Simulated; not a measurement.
# Ni3O7SmBa2, a composed functional: a self-consistent calculation at fixed positions

Program: an electronic-structure code (development build), plane waves with its own PAW datasets. The cell is a known structure type with other elements put in, at an estimated volume. It was generated, and needn't be a real material.

## Input

Lengths are in Å, energies in eV and positions fractional. Keys for the starting density, mixing and convergence are left out.

```yaml
crystal:
  lattice:
    - [3.8596, 0.0, 0.0]
    - [0.0, 3.91574, 0.0]
    - [0.0, 0.0, 11.763259]
  atoms:
    - { symbol: Ni, position: [0.0, 0.0, 0.0] }
    - { symbol: O, position: [0.0, 0.5, 0.0] }
    - { symbol: Sm, position: [0.5, 0.5, 0.5] }
    - { symbol: O, position: [0.5, 0.0, 0.361] }
    - { symbol: O, position: [0.5, 0.0, 0.639] }
    - { symbol: O, position: [0.0, 0.5, 0.357] }
    - { symbol: O, position: [0.0, 0.5, 0.643] }
    - { symbol: Ni, position: [0.0, 0.0, 0.35] }
    - { symbol: Ni, position: [0.0, 0.0, 0.65] }
    - { symbol: O, position: [0.0, 0.0, 0.166] }
    - { symbol: O, position: [0.0, 0.0, 0.834] }
    - { symbol: Ba, position: [0.5, 0.5, 0.1824] }
    - { symbol: Ba, position: [0.5, 0.5, 0.8176] }
kpoints:
  mp_grid: { grid: [5, 5, 2], shift: [0.5, 0.5, 0.0] }
magnetization:
  spin_polarized: false
scf:
  occupations: { method: fermi_dirac }
  lower_state_search: "off"
hamiltonian:
  pseudopotentials: { kind: paw }
  xc: { exchange: rpbe, correlation: none }
basis:
  ecutwfc: 420
```

## Result

- Free energy: -41269.8751 eV per cell, -3174.6058 eV per atom (its zero depends on the PAW datasets)
- Energy extrapolated to zero smearing: -41269.4858 eV per cell
- Valence electrons: 132
- k-points at the start of the run: 18
- Spin: not polarised

Electrons near each atom are the smooth valence density's integral over a sphere (radii in Å: Ni 1.38, O 0.95, Sm 1.40, Ba 1.40). The spheres may overlap, only waves up to 11 Å⁻¹ are summed, and the values aren't ionic charges.

| Atom | Electrons |
|---|---|
| Ni 1 | 17.87 |
| O 2 | 5.62 |
| Sm 3 | 13.59 |
| O 4 | 5.69 |
| O 5 | 5.69 |
| O 6 | 5.68 |
| O 7 | 5.68 |
| Ni 8 | 18.04 |
| Ni 9 | 18.04 |
| O 10 | 5.63 |
| O 11 | 5.63 |
| Ba 12 | 7.42 |
| Ba 13 | 7.42 |

Long-wave Fourier components of the smooth valence density, as its integral over the cell times exp(-iG·r), in electrons:

| h k l | d, Å | Re | Im |
|---|---|---|---|
| 0 0 1 | 11.763 | -13.7 | 0.00 |
| 0 0 2 | 5.882 | 5.30 | 0.00 |
| 0 0 3 | 3.921 | 35.6 | 0.00 |
| 0 1 0 | 3.916 | 29.0 | 0.00 |
| 1 0 0 | 3.860 | 39.3 | 0.00 |
| 0 1 1 | 3.715 | 3.59 | 0.00 |
| 0 1 -1 | 3.715 | 3.59 | 0.00 |
| 1 0 1 | 3.667 | 14.1 | 0.00 |
| 1 0 -1 | 3.667 | 14.1 | 0.00 |
| 0 1 2 | 3.260 | -7.61 | 0.00 |
| 0 1 -2 | 3.260 | -7.61 | 0.00 |
| 1 0 2 | 3.227 | 0.88 | 0.00 |
| 1 0 -2 | 3.227 | 0.88 | 0.00 |
| 0 0 4 | 2.941 | -17.2 | 0.00 |

A later search on this cell and these settings reached a state 2.3 meV per atom lower, so the state above isn't the ground state.
